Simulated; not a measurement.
# Ir3Nb, a composed functional: a self-consistent calculation at fixed positions

Program: an electronic-structure code (development build), plane waves with its own PAW datasets. The cell is a known structure type with other elements put in, at an estimated volume. It was generated, and needn't be a real material.

## Input

Lengths are in Å, energies in eV and positions fractional. Keys for the starting density, mixing and convergence are left out.

```yaml
crystal:
  lattice:
    - [3.938617, 0.0, 0.0]
    - [0.0, 3.938617, 0.0]
    - [0.0, 0.0, 3.938617]
  atoms:
    - { symbol: Ir, position: [0.0, 0.5, 0.5] }
    - { symbol: Ir, position: [0.5, 0.0, 0.5] }
    - { symbol: Ir, position: [0.5, 0.5, 0.0] }
    - { symbol: Nb, position: [0.0, 0.0, 0.0] }
kpoints:
  mp_grid: { grid: [3, 3, 3], shift: [0, 0, 0] }
magnetization:
  spin_polarized: false
scf:
  occupations: { method: fermi_dirac }
hamiltonian:
  pseudopotentials: { kind: paw }
  xc: { exchange: pbe, correlation: pbe, exx: { coeff: 0.29 } }
basis:
  ecutwfc: 420
```

## Result

The hybrid ran on the mesh above. Its free energy and density were then corrected to a 5×5×5 mesh, by adding the change that a PBE run showed between the two meshes.

- Free energy: -40359.2973 eV per cell, -10089.8243 eV per atom (its zero depends on the PAW datasets)
- Valence electrons: 64
- k-points at the start of the run: 4
- Spin: not polarised

Electrons near each atom are the smooth valence density's integral over a sphere (radii in Å: Ir 1.40, Nb 1.40). The spheres may overlap, only waves up to 11 Å⁻¹ are summed, and the values aren't ionic charges.

| Atom | Electrons |
|---|---|
| Ir 1 | 16.15 |
| Ir 2 | 16.15 |
| Ir 3 | 16.15 |
| Nb 4 | 11.35 |

Long-wave Fourier components of the smooth valence density, as its integral over the cell times exp(-iG·r), in electrons:

| h k l | d, Å | Re | Im |
|---|---|---|---|
| 0 0 1 | 3.939 | -3.72 | 0.00 |
| 0 1 0 | 3.939 | -3.72 | 0.00 |
| 1 0 0 | 3.939 | -3.72 | 0.00 |
| 0 1 1 | 2.785 | -3.10 | 0.00 |
| 0 1 -1 | 2.785 | -3.10 | 0.00 |
| 1 0 1 | 2.785 | -3.10 | 0.00 |
| 1 0 -1 | 2.785 | -3.10 | 0.00 |
| 1 1 0 | 2.785 | -3.10 | 0.00 |
| 1 -1 0 | 2.785 | -3.10 | 0.00 |
| 1 1 1 | 2.274 | 25.5 | 0.00 |
| 1 1 -1 | 2.274 | 25.5 | 0.00 |
| 1 -1 1 | 2.274 | 25.5 | 0.00 |
| 1 -1 -1 | 2.274 | 25.5 | 0.00 |
| 0 0 2 | 1.969 | 20.0 | 0.00 |

This state isn't known to be the ground state.
